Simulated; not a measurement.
# TbC4N4, HSE06: a self-consistent calculation at fixed positions

Program: an electronic-structure code (development build), plane waves with its own PAW datasets. The system is an isolated atom, molecule or cluster in a periodic box.

## Input

Lengths are in Å, energies in eV and positions fractional. Keys for the starting density, mixing and convergence are left out.

```yaml
crystal:
  lattice:
    - [15.565514, 0.0, 0.0]
    - [0.0, 15.565514, 0.0]
    - [0.0, 0.0, 15.565514]
  atoms:
    - { symbol: Tb, position: [0.5, 0.5, 0.5] }
    - { symbol: C, position: [0.658546239, 0.5, 0.5] }
    - { symbol: "N", position: [0.73306996, 0.5, 0.5] }
    - { symbol: C, position: [0.5, 0.658546239, 0.5] }
    - { symbol: "N", position: [0.5, 0.73306996, 0.5] }
    - { symbol: C, position: [0.341453761, 0.5, 0.5] }
    - { symbol: "N", position: [0.26693004, 0.5, 0.5] }
    - { symbol: C, position: [0.5, 0.341453761, 0.5] }
    - { symbol: "N", position: [0.5, 0.26693004, 0.5] }
kpoints:
  mp_grid: { grid: [1, 1, 1], shift: [0, 0, 0] }
magnetization:
  spin_polarized: false
scf:
  occupations: { method: methfessel_paxton, width: 0.1218 }
hamiltonian:
  pseudopotentials: { kind: paw }
  xc: hse06
basis:
  ecutwfc: 420
```

## Result

- Free energy: -12468.7694 eV per cell, -1385.4188 eV per atom (its zero depends on the PAW datasets)
- Valence electrons: 55
- Spin: not polarised

Electrons near each atom are the smooth valence density's integral over a sphere (radii in Å: Tb 1.40, C 1.06, N 1.02). The spheres may overlap, only waves up to 11 Å⁻¹ are summed, and the values aren't ionic charges.

| Atom | Electrons |
|---|---|
| Tb 1 | 16.53 |
| C 2 | 4.58 |
| N 3 | 5.18 |
| C 4 | 4.58 |
| N 5 | 5.18 |
| C 6 | 4.58 |
| N 7 | 5.18 |
| C 8 | 4.58 |
| N 9 | 5.18 |

Long-wave Fourier components of the smooth valence density, as its integral over the cell times exp(-iG·r), in electrons:

| h k l | d, Å | Re | Im |
|---|---|---|---|
| 0 0 1 | 15.566 | -54.0 | 0.00 |
| 0 1 0 | 15.566 | -41.1 | 0.00 |
| 1 0 0 | 15.566 | -41.1 | 0.00 |
| 0 1 1 | 11.007 | 40.3 | 0.00 |
| 0 1 -1 | 11.007 | 40.3 | 0.00 |
| 1 0 1 | 11.007 | 40.3 | 0.00 |
| 1 0 -1 | 11.007 | 40.3 | 0.00 |
| 1 1 0 | 11.007 | 27.7 | 0.00 |
| 1 -1 0 | 11.007 | 27.7 | 0.00 |
| 1 1 1 | 8.987 | -27.2 | 0.00 |
| 1 1 -1 | 8.987 | -27.2 | 0.00 |
| 1 -1 1 | 8.987 | -27.2 | 0.00 |
| 1 -1 -1 | 8.987 | -27.2 | 0.00 |
| 0 0 2 | 7.783 | 51.0 | 0.00 |

This state isn't known to be the ground state.
